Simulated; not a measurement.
# K4O6Te2, a composed functional: a self-consistent calculation at fixed positions

Program: an electronic-structure code (development build), plane waves with its own PAW datasets. The cell matches entry 2107217 of the Crystallography Open Database, at 1.046 times its volume per atom.

## Input

Lengths are in Å, energies in eV and positions fractional. Keys for the starting density, mixing and convergence are left out.

```yaml
crystal:
  lattice:
    - [6.37400294, 0.0, 0.0]
    - [-3.18700147, 5.52004491, 0.0]
    - [0.0, 0.0, 7.17595585]
  atoms:
    - { symbol: K, position: [0.0, 0.0, 0.0] }
    - { symbol: O, position: [0.269, 0.3816, 0.2595] }
    - { symbol: O, position: [0.6184, 0.8874, 0.2595] }
    - { symbol: O, position: [0.1126, 0.731, 0.2595] }
    - { symbol: O, position: [0.731, 0.6184, 0.7405] }
    - { symbol: O, position: [0.3816, 0.1126, 0.7405] }
    - { symbol: O, position: [0.8874, 0.269, 0.7405] }
    - { symbol: K, position: [0.3333, 0.6667, 0.6246] }
    - { symbol: K, position: [0.6667, 0.3333, 0.3754] }
    - { symbol: Te, position: [0.3333, 0.6667, 0.14428] }
    - { symbol: Te, position: [0.6667, 0.3333, 0.85572] }
    - { symbol: K, position: [0.0, 0.0, 0.5] }
kpoints:
  mp_grid: { grid: [3, 3, 3], shift: [0.0, 0.0, 0.0] }
magnetization:
  spin_polarized: false
scf:
  occupations: { method: fermi_dirac }
hamiltonian:
  pseudopotentials: { kind: paw }
  xc:
    exchange: { pbe: { weight: 1.0, kappa: 0.904, mu: 0.1655 } }
    correlation: { pbe: 1.0 }
basis:
  ecutwfc: 420
```

## Result

- Free energy: -23346.1388 eV per cell, -1945.5116 eV per atom (its zero depends on the PAW datasets)
- Energy extrapolated to zero smearing: -23346.1388 eV per cell
- Valence electrons: 104
- k-points at the start of the run: 14
- Spin: not polarised

Electrons near each atom are the smooth valence density's integral over a sphere (radii in Å: K 1.40, O 0.95, Te 1.40). The spheres may overlap, only waves up to 11 Å⁻¹ are summed, and the values aren't ionic charges.

| Atom | Electrons |
|---|---|
| K 1 | 7.85 |
| O 2 | 5.70 |
| O 3 | 5.70 |
| O 4 | 5.70 |
| O 5 | 5.70 |
| O 6 | 5.70 |
| O 7 | 5.70 |
| K 8 | 7.83 |
| K 9 | 7.83 |
| Te 10 | 15.05 |
| Te 11 | 15.05 |
| K 12 | 7.85 |

Long-wave Fourier components of the smooth valence density, as its integral over the cell times exp(-iG·r), in electrons:

| h k l | d, Å | Re | Im |
|---|---|---|---|
| 0 0 1 | 7.176 | 4.19 | 0.00 |
| 1 0 0 | 5.520 | -6.83 | 0.00 |
| 1 -1 0 | 5.520 | -6.85 | 0.00 |
| 0 1 0 | 5.520 | -6.83 | 0.00 |
| 1 0 1 | 4.375 | -21.0 | 0.00 |
| 1 0 -1 | 4.375 | 15.8 | 0.00 |
| 1 -1 1 | 4.375 | 15.8 | 0.00 |
| 1 -1 -1 | 4.375 | -21.0 | 0.00 |
| 0 1 1 | 4.375 | 15.8 | 0.00 |
| 0 1 -1 | 4.375 | -21.0 | 0.00 |
| 0 0 2 | 3.588 | -23.1 | 0.00 |
| 2 -1 0 | 3.187 | 31.0 | 0.00 |
| 1 1 0 | 3.187 | 31.0 | 0.00 |
| 1 -2 0 | 3.187 | 31.0 | 0.00 |

This state isn't known to be the ground state.
